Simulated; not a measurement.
# Te6H2Si2, r2SCAN: a self-consistent calculation at fixed positions

Program: an electronic-structure code (development build), plane waves with its own PAW datasets. The cell is a known structure type with other elements put in, at an estimated volume. It was generated, and needn't be a real material.

## Input

Lengths are in Å, energies in eV and positions fractional. Keys for the starting density, mixing and convergence are left out.

```yaml
crystal:
  lattice:
    - [6.6814, 0.0, 0.0]
    - [-3.3407, 5.786265, 0.0]
    - [-3.3407, 1.928755, 6.686925]
  atoms:
    - { symbol: Te, position: [0.9112, 0.7188, 0.7446] }
    - { symbol: Te, position: [0.2812, 0.4478, 0.7446] }
    - { symbol: Te, position: [0.5522, 0.0888, 0.7446] }
    - { symbol: Te, position: [0.0888, 0.2812, 0.2554] }
    - { symbol: Te, position: [0.7188, 0.5522, 0.2554] }
    - { symbol: Te, position: [0.4478, 0.9112, 0.2554] }
    - { symbol: H, position: [0.3302, 0.6698, 0.9906] }
    - { symbol: H, position: [0.6698, 0.3302, 0.0094] }
    - { symbol: Si, position: [0.059, 0.941, 0.177] }
    - { symbol: Si, position: [0.941, 0.059, 0.823] }
kpoints:
  mp_grid: { grid: [3, 3, 3], shift: [0.0, 0.0, 0.0] }
magnetization:
  spin_polarized: false
scf:
  occupations: { method: fermi_dirac }
  lower_state_search: "off"
hamiltonian:
  pseudopotentials: { kind: paw }
  xc: r2scan
basis:
  ecutwfc: 500
```

## Result

- Free energy: -43273.2361 eV per cell, -4327.3236 eV per atom (its zero depends on the PAW datasets)
- Energy extrapolated to zero smearing: -43273.1049 eV per cell
- Valence electrons: 106
- k-points at the start of the run: 6
- Spin: not polarised

Electrons near each atom are the smooth valence density's integral over a sphere (radii in Å: Te 1.40, H 0.66, Si 1.40). The spheres may overlap, only waves up to 11 Å⁻¹ are summed, and the values aren't ionic charges.

| Atom | Electrons |
|---|---|
| Te 1 | 13.99 |
| Te 2 | 13.99 |
| Te 3 | 13.99 |
| Te 4 | 13.99 |
| Te 5 | 13.99 |
| Te 6 | 13.99 |
| H 7 | 0.42 |
| H 8 | 0.42 |
| Si 9 | 3.51 |
| Si 10 | 3.51 |

Long-wave Fourier components of the smooth valence density, as its integral over the cell times exp(-iG·r), in electrons:

| h k l | d, Å | Re | Im |
|---|---|---|---|
| 0 0 1 | 6.687 | 1.60 | 0.00 |
| 1 0 0 | 5.560 | -3.62 | 0.00 |
| 0 1 0 | 5.560 | -3.62 | 0.00 |
| 1 -1 -1 | 5.560 | -3.62 | 0.00 |
| 0 1 1 | 5.012 | -0.31 | 0.00 |
| 1 -1 0 | 5.012 | -0.31 | 0.00 |
| 1 0 -1 | 5.012 | -0.31 | 0.00 |
| 0 1 -1 | 3.790 | 2.82 | 0.00 |
| 1 0 1 | 3.790 | 2.82 | 0.00 |
| 1 -1 -2 | 3.790 | 2.82 | 0.00 |
| 0 0 2 | 3.344 | -61.2 | 0.00 |
| 2 -1 -1 | 3.341 | -25.5 | 0.00 |
| 1 1 0 | 3.341 | -25.5 | 0.00 |
| 1 -2 -1 | 3.341 | -25.5 | 0.00 |

This state isn't known to be the ground state.
